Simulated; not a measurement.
# B4Re4La2, HSE06: a self-consistent calculation at fixed positions

Program: an electronic-structure code (development build), plane waves with its own PAW datasets. The cell is a known structure type with other elements put in, at an estimated volume. It was generated, and needn't be a real material.

## Input

Lengths are in Å, energies in eV and positions fractional. Keys for the starting density, mixing and convergence are left out.

```yaml
crystal:
  lattice:
    - [0.0, 3.810763, 0.0]
    - [3.894089, 0.0, 0.0]
    - [1.947045, 1.905382, -9.670414]
  atoms:
    - { symbol: B, position: [0.606, 0.356, 0.288] }
    - { symbol: B, position: [0.394, 0.644, 0.712] }
    - { symbol: Re, position: [0.9629, 0.7129, 0.5742] }
    - { symbol: Re, position: [0.0371, 0.2871, 0.4258] }
    - { symbol: Re, position: [0.4619, 0.2119, 0.5762] }
    - { symbol: Re, position: [0.5381, 0.7881, 0.4238] }
    - { symbol: La, position: [0.165, 0.915, 0.17] }
    - { symbol: La, position: [0.835, 0.085, 0.83] }
    - { symbol: B, position: [0.716, 0.466, 0.068] }
    - { symbol: B, position: [0.284, 0.534, 0.932] }
kpoints:
  mp_grid: { grid: [4, 4, 1], shift: [0, 0, 0] }
magnetization:
  spin_polarized: false
scf:
  occupations: { method: fermi_dirac }
hamiltonian:
  pseudopotentials: { kind: paw }
  xc: hse06
basis:
  ecutwfc: 420
```

## Result

The hybrid ran on the mesh above. Its free energy and density were then corrected to a 5×5×2 mesh, by adding the change that a PBE run showed between the two meshes.

- Free energy: -56606.2830 eV per cell, -5660.6283 eV per atom (its zero depends on the PAW datasets)
- Valence electrons: 94
- k-points at the start of the run: 10
- Spin: not polarised

Electrons near each atom are the smooth valence density's integral over a sphere (radii in Å: B 1.15, Re 1.40, La 1.40). The spheres may overlap, only waves up to 11 Å⁻¹ are summed, and the values aren't ionic charges.

| Atom | Electrons |
|---|---|
| B 1 | 2.87 |
| B 2 | 2.87 |
| Re 3 | 14.71 |
| Re 4 | 14.71 |
| Re 5 | 14.68 |
| Re 6 | 14.68 |
| La 7 | 8.32 |
| La 8 | 8.32 |
| B 9 | 2.44 |
| B 10 | 2.44 |

Long-wave Fourier components of the smooth valence density, as its integral over the cell times exp(-iG·r), in electrons:

| h k l | d, Å | Re | Im |
|---|---|---|---|
| 0 0 1 | 9.670 | -36.9 | 0.00 |
| 0 0 2 | 4.835 | 18.7 | 0.00 |
| 0 1 1 | 3.817 | 4.02 | 0.00 |
| 0 1 0 | 3.817 | 4.01 | 0.00 |
| 1 0 0 | 3.739 | 2.04 | 0.00 |
| 1 0 1 | 3.739 | -2.04 | 0.00 |
| 0 1 2 | 3.333 | -0.21 | 0.00 |
| 0 1 -1 | 3.333 | -0.22 | 0.00 |
| 1 0 2 | 3.280 | -5.84 | 0.00 |
| 1 0 -1 | 3.280 | 5.86 | 0.00 |
| 0 0 3 | 3.224 | -11.7 | 0.00 |
| 0 1 3 | 2.744 | -6.47 | 0.00 |
| 0 1 -2 | 2.744 | -6.47 | 0.00 |
| 1 0 3 | 2.715 | -3.76 | 0.00 |

This state isn't known to be the ground state.
